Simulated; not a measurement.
# Se2, PBE: a self-consistent calculation at fixed positions

Program: an electronic-structure code (development build), plane waves with its own PAW datasets. The system is an isolated atom, molecule or cluster in a periodic box.

## Input

Lengths are in Å, energies in eV and positions fractional. Keys for the starting density, mixing and convergence are left out.

```yaml
crystal:
  lattice:
    - [8.15395, 0.0, 0.0]
    - [0.0, 11.432579, 0.0]
    - [0.0, 0.0, 6.374726]
  atoms:
    - { symbol: Se, position: [0.239093, 0.587634, 0.734703] }
    - { symbol: Se, position: [0.350993, 0.85124, 0.79048] }
kpoints:
  mp_grid: { grid: [1, 1, 1], shift: [0.0, 0.0, 0.0] }
magnetization:
  spin_polarized: false
scf:
  occupations: { method: fermi_dirac }
  lower_state_search: "off"
hamiltonian:
  pseudopotentials: { kind: paw }
  xc: pbe
basis:
  ecutwfc: 420
```

## Result

- Free energy: -10933.7743 eV per cell, -5466.8871 eV per atom (its zero depends on the PAW datasets)
- Energy extrapolated to zero smearing: -10933.6292 eV per cell
- Valence electrons: 32
- k-points at the start of the run: 1
- Spin: not polarised

Electrons near each atom are the smooth valence density's integral over a sphere (radii in Å: Se 1.40). The spheres may overlap, only waves up to 11 Å⁻¹ are summed, and the values aren't ionic charges.

| Atom | Electrons |
|---|---|
| Se 1 | 14.44 |
| Se 2 | 14.44 |

Long-wave Fourier components of the smooth valence density, as its integral over the cell times exp(-iG·r), in electrons:

| h k l | d, Å | Re | Im |
|---|---|---|---|
| 0 1 0 | 11.433 | -4.01 | 20.6 |
| 1 0 0 | 8.154 | -7.85 | -27.0 |
| 1 1 0 | 6.638 | 11.2 | -1.02 |
| 1 -1 0 | 6.638 | -22.9 | 11.8 |
| 0 0 1 | 6.375 | 2.24 | 28.3 |
| 0 2 0 | 5.716 | 2.10 | 0.85 |
| 0 1 1 | 5.568 | -15.0 | -1.70 |
| 0 1 -1 | 5.568 | 21.4 | 5.95 |
| 1 0 1 | 5.022 | 22.0 | -8.32 |
| 1 0 -1 | 5.022 | -26.1 | 5.41 |
| 1 2 0 | 4.681 | 1.13 | -11.1 |
| 1 -2 0 | 4.681 | 4.38 | 5.57 |
| 1 1 1 | 4.598 | 0.98 | 5.69 |
| 1 1 -1 | 4.598 | -0.17 | -14.2 |

This state isn't known to be the ground state.
